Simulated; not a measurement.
# K4O6Pb4, r2SCAN: a self-consistent calculation at fixed positions

Program: an electronic-structure code (development build), plane waves with its own PAW datasets. The cell is a slab in vacuum. It was generated, and needn't be a real material.

## Input

Lengths are in Å, energies in eV and positions fractional. Keys for the starting density, mixing and convergence are left out.

```yaml
crystal:
  lattice:
    - [7.105935, 0.0, 0.0]
    - [-2.29658, -7.07677, 0.0]
    - [0.0, 0.0, 22.05637684]
  atoms:
    - { symbol: K, position: [0.404631, 0.573074, 0.61462392] }
    - { symbol: K, position: [0.112369, 0.797984, 0.46605457] }
    - { symbol: K, position: [0.692542, 0.332069, 0.45085542] }
    - { symbol: K, position: [0.86238, 0.985755, 0.59948469] }
    - { symbol: O, position: [0.098016, 0.47015, 0.38986297] }
    - { symbol: O, position: [0.735293, 0.643161, 0.53052984] }
    - { symbol: O, position: [0.314935, 0.167323, 0.40576146] }
    - { symbol: O, position: [0.78418, 0.706562, 0.38537608] }
    - { symbol: O, position: [0.885119, 0.063967, 0.47267967] }
    - { symbol: O, position: [0.149516, 0.774632, 0.59055842] }
    - { symbol: Pb, position: [0.155, 0.297533, 0.47212502] }
    - { symbol: Pb, position: [0.648251, 0.804602, 0.46459962] }
    - { symbol: Pb, position: [0.383572, 0.031377, 0.59863993] }
    - { symbol: Pb, position: [0.8735, 0.534633, 0.6006963] }
kpoints:
  mp_grid: { grid: [3, 3, 1], shift: [0.0, 0.5, 0.0] }
magnetization:
  spin_polarized: false
scf:
  occupations: { method: fermi_dirac }
  lower_state_search: "off"
hamiltonian:
  pseudopotentials: { kind: paw }
  xc: r2scan
efield:
  axis: 3
  dipole_correction: true
basis:
  ecutwfc: 500
```

## Result

- Free energy: -57256.0420 eV per cell, -4089.7173 eV per atom (its zero depends on the PAW datasets)
- Energy extrapolated to zero smearing: -57255.7867 eV per cell
- Valence electrons: 128
- k-points at the start of the run: 5
- Spin: not polarised

Electrons near each atom are the smooth valence density's integral over a sphere (radii in Å: K 1.40, O 0.95, Pb 1.40). The spheres may overlap, only waves up to 11 Å⁻¹ are summed, and the values aren't ionic charges.

| Atom | Electrons |
|---|---|
| K 1 | 7.84 |
| K 2 | 7.85 |
| K 3 | 7.84 |
| K 4 | 7.85 |
| O 5 | 5.30 |
| O 6 | 5.68 |
| O 7 | 5.37 |
| O 8 | 5.35 |
| O 9 | 5.65 |
| O 10 | 5.63 |
| Pb 11 | 11.98 |
| Pb 12 | 12.10 |
| Pb 13 | 12.01 |
| Pb 14 | 12.05 |

Long-wave Fourier components of the smooth valence density, as its integral over the cell times exp(-iG·r), in electrons:

| h k l | d, Å | Re | Im |
|---|---|---|---|
| 0 0 1 | 22.056 | -111 | 9.08 |
| 0 0 2 | 11.028 | 68.5 | -11.1 |
| 0 0 3 | 7.352 | -18.9 | 3.46 |
| 0 1 0 | 7.077 | -1.86 | 12.3 |
| 1 0 0 | 6.759 | 11.8 | 5.84 |
| 0 1 1 | 6.738 | -6.56 | -7.77 |
| 0 1 -1 | 6.738 | 7.31 | -12.3 |
| 1 0 1 | 6.462 | -9.65 | -9.20 |
| 1 0 -1 | 6.462 | -12.1 | -3.03 |
| 0 1 2 | 5.956 | 14.8 | 1.06 |
| 0 1 -2 | 5.956 | -8.74 | 7.56 |
| 1 -1 0 | 5.877 | 9.52 | -6.61 |
| 1 0 2 | 5.763 | 6.63 | 11.1 |
| 1 0 -2 | 5.763 | 10.0 | 2.53 |

This state isn't known to be the ground state.
